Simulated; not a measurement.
# TlOsF4, PBE +U: a self-consistent calculation at fixed positions

Program: an electronic-structure code (development build), plane waves with its own PAW datasets. The cell is a known structure type with other elements put in, at an estimated volume. It was generated, and needn't be a real material.

## Input

Lengths are in Å, energies in eV and positions fractional. Keys for the starting density, mixing and convergence are left out.

```yaml
crystal:
  lattice:
    - [3.625175, 0.0, 0.0]
    - [0.0, 3.625175, 0.0]
    - [0.0, 0.0, 6.382153]
  atoms:
    - { symbol: Tl, position: [0.0, 0.0, 0.0] }
    - { symbol: Os, position: [0.5, 0.5, 0.5], spin: 2.0 }
    - { symbol: F, position: [0.5, 0.0, 0.5] }
    - { symbol: F, position: [0.0, 0.5, 0.5] }
    - { symbol: F, position: [0.5, 0.5, 0.21] }
    - { symbol: F, position: [0.5, 0.5, 0.79] }
kpoints:
  mp_grid: { grid: [5, 5, 3], shift: [0.0, 0.0, 0.0] }
magnetization:
  spin_polarized: true
scf:
  occupations: { method: tetrahedron }
hamiltonian:
  pseudopotentials: { kind: paw }
  xc: pbe
  hubbard:
    projectors: all-electron-ortho-atomic
    sites: [{ species: Os, l: d, u_eff: 3.88 }]
    double_counting: amf
basis:
  ecutwfc: 420
```

## Result

- Free energy: -26057.9974 eV per cell, -4342.9996 eV per atom (its zero depends on the PAW datasets)
- Valence electrons: 57
- k-points at the start of the run: 38 (the crystal's symmetry wasn't imposed)
- Spin: collinear
- Total spin moment of the cell: about 1.0 μB

Electrons near each atom are the smooth valence density's integral over a sphere (radii in Å: Tl 1.40, Os 1.40, F 0.96). The spheres may overlap, only waves up to 11 Å⁻¹ are summed, and the values aren't ionic charges. The spin moments are the program's own, from other spheres that don't overlap.

| Atom | Electrons | Spin moment, μB |
|---|---|---|
| Tl 1 | 11.12 | 0.01 |
| Os 2 | 16.93 | 0.42 |
| F 3 | 7.03 | 0.04 |
| F 4 | 7.03 | 0.04 |
| F 5 | 6.81 | 0.04 |
| F 6 | 6.81 | 0.04 |

Eigenvalues of the Hubbard occupation matrices (spin up; spin down):

- Os 2 5d: 0.26 0.28 0.97 0.98 0.99; 0.20 0.27 0.29 0.96 0.99

Long-wave Fourier components of the smooth valence density, as its integral over the cell times exp(-iG·r), in electrons:

| h k l | d, Å | Re | Im |
|---|---|---|---|
| 0 0 1 | 6.382 | -12.8 | 0.00 |
| 0 1 0 | 3.625 | -14.3 | 0.00 |
| 1 0 0 | 3.625 | -14.3 | 0.00 |
| 0 0 2 | 3.191 | 18.3 | 0.00 |
| 0 1 1 | 3.152 | 13.9 | 0.00 |
| 0 1 -1 | 3.152 | 13.9 | 0.00 |
| 1 0 1 | 3.152 | 13.9 | 0.00 |
| 1 0 -1 | 3.152 | 13.9 | 0.00 |
| 1 1 0 | 2.563 | 13.2 | 0.00 |
| 1 -1 0 | 2.563 | 13.5 | 0.00 |
| 0 1 2 | 2.395 | 6.56 | 0.00 |
| 0 1 -2 | 2.395 | 6.56 | 0.00 |
| 1 0 2 | 2.395 | 6.56 | 0.00 |
| 1 0 -2 | 2.395 | 6.56 | 0.00 |

This state isn't known to be the ground state.
